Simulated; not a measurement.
# Te8I8, r2SCAN: a self-consistent calculation at fixed positions

Program: an electronic-structure code (development build), plane waves with its own PAW datasets. The cell matches entry 2020227 of the Crystallography Open Database, at 1.011 times its volume per atom.

## Input

Lengths are in Å, energies in eV and positions fractional. Keys for the starting density, mixing and convergence are left out.

```yaml
crystal:
  lattice:
    - [8.23061318, 0.0, 0.0]
    - [-0.01395019, 9.98792587, 0.0]
    - [-1.99138487, -1.81457873, 7.55805335]
  atoms:
    - { symbol: Te, position: [0.1848, 0.1898, 0.731] }
    - { symbol: Te, position: [0.8152, 0.8102, 0.269] }
    - { symbol: I, position: [0.1826, 0.4613, 0.7129] }
    - { symbol: I, position: [0.8174, 0.5387, 0.2871] }
    - { symbol: Te, position: [0.3147, 0.2884, 0.2727] }
    - { symbol: Te, position: [0.6853, 0.7116, 0.7273] }
    - { symbol: I, position: [0.6905, 0.0676, 0.7003] }
    - { symbol: I, position: [0.3095, 0.9324, 0.2997] }
    - { symbol: I, position: [0.8434, 0.1715, 0.3023] }
    - { symbol: I, position: [0.1566, 0.8285, 0.6977] }
    - { symbol: I, position: [0.319, 0.5664, 0.2882] }
    - { symbol: I, position: [0.681, 0.4336, 0.7118] }
    - { symbol: Te, position: [0.4776, 0.1999, 0.0008] }
    - { symbol: Te, position: [0.5224, 0.8001, 0.9992] }
    - { symbol: Te, position: [0.0046, 0.1931, 0.0043] }
    - { symbol: Te, position: [0.9954, 0.8069, 0.9957] }
kpoints:
  mp_grid: { grid: [3, 2, 3], shift: [0.5, 0.0, 0.5] }
magnetization:
  spin_polarized: false
scf:
  occupations: { method: fermi_dirac }
  lower_state_search: "off"
hamiltonian:
  pseudopotentials: { kind: paw }
  xc: r2scan
basis:
  ecutwfc: 500
```

## Result

- Free energy: -116183.9886 eV per cell, -7261.4993 eV per atom (its zero depends on the PAW datasets)
- Energy extrapolated to zero smearing: -116183.9863 eV per cell
- Valence electrons: 264
- k-points at the start of the run: 10
- Spin: not polarised

Electrons near each atom are the smooth valence density's integral over a sphere (radii in Å: Te 1.40, I 1.40). The spheres may overlap, only waves up to 11 Å⁻¹ are summed, and the values aren't ionic charges.

| Atom | Electrons |
|---|---|
| Te 1 | 13.98 |
| Te 2 | 13.98 |
| I 3 | 15.04 |
| I 4 | 15.04 |
| Te 5 | 13.98 |
| Te 6 | 13.98 |
| I 7 | 15.04 |
| I 8 | 15.04 |
| I 9 | 15.04 |
| I 10 | 15.04 |
| I 11 | 15.04 |
| I 12 | 15.04 |
| Te 13 | 13.98 |
| Te 14 | 13.98 |
| Te 15 | 13.93 |
| Te 16 | 13.93 |

Long-wave Fourier components of the smooth valence density, as its integral over the cell times exp(-iG·r), in electrons:

| h k l | d, Å | Re | Im |
|---|---|---|---|
| 0 1 0 | 9.712 | 7.60 | 0.00 |
| 1 0 0 | 7.958 | 5.96 | 0.00 |
| 0 0 1 | 7.558 | 16.3 | 0.00 |
| 0 1 -1 | 6.781 | 14.8 | 0.00 |
| 1 0 -1 | 6.348 | 1.40 | 0.00 |
| 1 -1 0 | 6.348 | 20.2 | 0.00 |
| 1 1 0 | 5.980 | -9.36 | 0.00 |
| 1 1 -1 | 5.714 | -9.24 | 0.00 |
| 0 1 1 | 5.386 | 20.8 | 0.00 |
| 1 -1 -1 | 4.987 | 9.28 | 0.00 |
| 1 0 1 | 4.893 | -3.79 | 0.00 |
| 0 2 0 | 4.856 | -34.1 | 0.00 |
| 1 -1 1 | 4.744 | 10.4 | 0.00 |
| 0 2 -1 | 4.603 | -37.5 | 0.00 |

This state isn't known to be the ground state.
